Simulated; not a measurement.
# CaI2, a composed functional with spin-orbit coupling: a self-consistent calculation at fixed positions

Program: an electronic-structure code (development build), plane waves with its own PAW datasets. The cell is strained, with displaced atoms. It was generated, and needn't be a real material.

## Input

Lengths are in Å, energies in eV and positions fractional. Keys for the starting density, mixing and convergence are left out.

```yaml
crystal:
  lattice:
    - [2.278875, 3.935268, -0.033382]
    - [-2.262772, 3.925971, 0.014167]
    - [-0.073871, -0.017235, 7.015733]
  atoms:
    - { symbol: Ca, position: [0.018415, 0.962116, 0.026638] }
    - { symbol: I, position: [0.335373, 0.273264, 0.24433] }
    - { symbol: I, position: [0.63069, 0.681629, 0.716037] }
kpoints:
  mp_grid: { grid: [3, 3, 2], shift: [0, 0, 0] }
magnetization:
  noncollinear: true
  spin_orbit: true
scf:
  occupations: { method: fermi_dirac }
hamiltonian:
  pseudopotentials: { kind: paw_fr }
  xc:
    exchange: pbe
    correlation: pbe
    exx: { coeff: 0.363, omega: 0.143 }
basis:
  ecutwfc: 420
```

## Result

The hybrid ran on the mesh above. Its free energy and density were then corrected to a 5×5×3 mesh, by adding the change that a PBE run showed between the two meshes.

- Free energy: -16853.4613 eV per cell, -5617.8204 eV per atom (its zero depends on the PAW datasets)
- Valence electrons: 44
- k-points at the start of the run: 10
- Spin: spinor wavefunctions, with every site's spin moment under 0.01 μB

Electrons near each atom are the smooth valence density's integral over a sphere (radii in Å: Ca 1.40, I 1.40). The spheres may overlap, only waves up to 11 Å⁻¹ are summed, and the values aren't ionic charges.

| Atom | Electrons |
|---|---|
| Ca 1 | 8.30 |
| I 2 | 15.20 |
| I 3 | 15.12 |

Long-wave Fourier components of the smooth valence density, as its integral over the cell times exp(-iG·r), in electrons:

| h k l | d, Å | Re | Im |
|---|---|---|---|
| 0 0 1 | 7.014 | 5.68 | -1.63 |
| 1 0 0 | 3.939 | -8.12 | -2.37 |
| 1 1 0 | 3.931 | -7.70 | -2.82 |
| 0 1 0 | 3.925 | -0.46 | 0.57 |
| 0 0 2 | 3.507 | -16.0 | -7.67 |
| 1 0 -1 | 3.465 | 25.4 | -0.04 |
| 0 1 1 | 3.449 | -14.2 | -5.11 |
| 1 1 -1 | 3.436 | -10.9 | -0.35 |
| 1 1 1 | 3.422 | 23.9 | 6.71 |
| 1 0 1 | 3.405 | -10.5 | -5.58 |
| 0 1 -1 | 3.403 | 27.6 | 2.79 |
| 1 0 -2 | 2.647 | 13.0 | 0.02 |
| 0 1 2 | 2.636 | 12.2 | 2.55 |
| 1 1 -2 | 2.623 | 17.4 | 2.16 |

This state isn't known to be the ground state.
